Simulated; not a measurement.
# B2Gd, r2SCAN: a self-consistent calculation at fixed positions

Program: an electronic-structure code (development build), plane waves with its own PAW datasets. The cell is strained, with displaced atoms. It was generated, and needn't be a real material.

## Input

Lengths are in Å, energies in eV and positions fractional. Keys for the starting density, mixing and convergence are left out.

```yaml
crystal:
  lattice:
    - [1.704208, 2.858274, -0.011565]
    - [-1.627976, 2.814261, -0.002536]
    - [-0.01072, -0.009667, 3.926964]
  atoms:
    - { symbol: B, position: [0.336909, 0.356533, 0.477054] }
    - { symbol: B, position: [0.723227, 0.594933, 0.504438] }
    - { symbol: Gd, position: [0.952644, 0.024583, 0.974155] }
kpoints:
  mp_grid: { grid: [6, 6, 5], shift: [0.5, 0.5, 0.5] }
magnetization:
  spin_polarized: false
scf:
  occupations: { method: fermi_dirac }
  lower_state_search: standard
hamiltonian:
  pseudopotentials: { kind: paw }
  xc: r2scan
basis:
  ecutwfc: 500
```

## Result

- Free energy: -9652.2291 eV per cell, -3217.4097 eV per atom (its zero depends on the PAW datasets)
- Energy extrapolated to zero smearing: -9652.1663 eV per cell
- Valence electrons: 24
- k-points at the start of the run: 90
- Spin: not polarised

Electrons near each atom are the smooth valence density's integral over a sphere (radii in Å: B 1.15, Gd 1.40). The spheres may overlap, only waves up to 11 Å⁻¹ are summed, and the values aren't ionic charges.

| Atom | Electrons |
|---|---|
| B 1 | 2.96 |
| B 2 | 3.00 |
| Gd 3 | 16.09 |

Long-wave Fourier components of the smooth valence density, as its integral over the cell times exp(-iG·r), in electrons:

| h k l | d, Å | Re | Im |
|---|---|---|---|
| 0 0 1 | 3.927 | 8.74 | 1.87 |
| 1 0 0 | 2.906 | 8.87 | 3.21 |
| 0 1 0 | 2.840 | 7.97 | -1.85 |
| 1 1 0 | 2.836 | 8.93 | 1.47 |
| 1 0 -1 | 2.344 | 8.82 | 0.91 |
| 1 0 1 | 2.328 | 7.68 | 3.52 |
| 1 1 -1 | 2.304 | 8.45 | -0.19 |
| 0 1 1 | 2.303 | 9.04 | 0.29 |
| 0 1 -1 | 2.299 | 8.85 | -2.33 |
| 1 1 1 | 2.294 | 8.31 | 2.40 |
| 0 0 2 | 1.963 | 6.74 | 2.09 |
| 1 -1 0 | 1.666 | 4.42 | 1.95 |
| 2 1 0 | 1.663 | 4.32 | 1.96 |
| 1 0 -2 | 1.632 | 4.39 | -0.07 |

This state isn't known to be the ground state.
